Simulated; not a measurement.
# O10RbNb3Sr2, PBE: a self-consistent calculation at fixed positions

Program: an electronic-structure code (development build), plane waves with its own PAW datasets. The cell is strained, with displaced atoms. It was generated, and needn't be a real material.

## Input

Lengths are in Å, energies in eV and positions fractional. Keys for the starting density, mixing and convergence are left out.

```yaml
crystal:
  lattice:
    - [3.85176594, -0.01509024, -0.01624652]
    - [-0.01509024, 3.89519675, 0.02030647]
    - [-0.06370701, 0.0796272, 15.1011367]
  atoms:
    - { symbol: O, position: [0.00257341, 0.49764953, 0.26558892] }
    - { symbol: O, position: [0.49990916, 0.00636359, 0.26380827] }
    - { symbol: O, position: [0.00168482, 0.50069064, 0.73563414] }
    - { symbol: O, position: [0.49991926, 0.00219873, 0.73503219] }
    - { symbol: O, position: [0.00084437, 0.00349215, 0.40006973] }
    - { symbol: O, position: [0.99939793, 0.00147865, 0.59975984] }
    - { symbol: Rb, position: [0.49886016, 0.50049249, 0.50113513] }
    - { symbol: O, position: [0.99687744, 0.49673843, 0.9996559] }
    - { symbol: O, position: [0.50373649, 0.00688396, 0.99973523] }
    - { symbol: Nb, position: [0.99946097, 0.99883606, 0.99918467] }
    - { symbol: Nb, position: [0.99793536, 0.00286766, 0.28832335] }
    - { symbol: Nb, position: [0.00061823, 0.99671916, 0.71016303] }
    - { symbol: Sr, position: [0.49978143, 0.49942563, 0.14656197] }
    - { symbol: Sr, position: [0.50125046, 0.50294656, 0.85318787] }
    - { symbol: O, position: [0.99998633, 0.00352056, 0.12936355] }
    - { symbol: O, position: [0.0009475, 0.00318569, 0.87098606] }
kpoints:
  mp_grid: { grid: [5, 5, 2], shift: [0.5, 0.5, 0.5] }
magnetization:
  spin_polarized: false
scf:
  occupations: { method: fermi_dirac }
  lower_state_search: "off"
hamiltonian:
  pseudopotentials: { kind: paw }
  xc: pbe
basis:
  ecutwfc: 420
```

## Result

- Free energy: -29706.2419 eV per cell, -1856.6401 eV per atom (its zero depends on the PAW datasets)
- Energy extrapolated to zero smearing: -29706.2419 eV per cell
- Valence electrons: 128
- k-points at the start of the run: 25
- Spin: not polarised

Electrons near each atom are the smooth valence density's integral over a sphere (radii in Å: O 0.95, Rb 1.40, Nb 1.40, Sr 1.40). The spheres may overlap, only waves up to 11 Å⁻¹ are summed, and the values aren't ionic charges.

| Atom | Electrons |
|---|---|
| O 1 | 5.80 |
| O 2 | 5.82 |
| O 3 | 5.80 |
| O 4 | 5.82 |
| O 5 | 5.83 |
| O 6 | 5.85 |
| Rb 7 | 7.44 |
| O 8 | 5.83 |
| O 9 | 5.85 |
| Nb 10 | 12.49 |
| Nb 11 | 12.68 |
| Nb 12 | 12.74 |
| Sr 13 | 8.07 |
| Sr 14 | 8.07 |
| O 15 | 5.73 |
| O 16 | 5.74 |

Long-wave Fourier components of the smooth valence density, as its integral over the cell times exp(-iG·r), in electrons:

| h k l | d, Å | Re | Im |
|---|---|---|---|
| 0 0 1 | 15.100 | 17.7 | 0.10 |
| 0 0 2 | 7.550 | -13.9 | -0.13 |
| 0 0 3 | 5.033 | 15.0 | 0.52 |
| 0 1 0 | 3.895 | 28.3 | -0.85 |
| 1 0 0 | 3.852 | 28.2 | 0.15 |
| 0 1 1 | 3.781 | 0.54 | -0.27 |
| 0 0 4 | 3.775 | 23.3 | 0.27 |
| 0 1 -1 | 3.762 | 1.92 | -0.18 |
| 1 0 -1 | 3.740 | 1.09 | 0.32 |
| 1 0 1 | 3.725 | 1.21 | 0.27 |
| 0 1 2 | 3.476 | -5.13 | -0.13 |
| 0 1 -2 | 3.447 | -5.31 | 0.11 |
| 1 0 -2 | 3.443 | -5.13 | 0.08 |
| 1 0 2 | 3.419 | -5.16 | 0.45 |

This state isn't known to be the ground state.
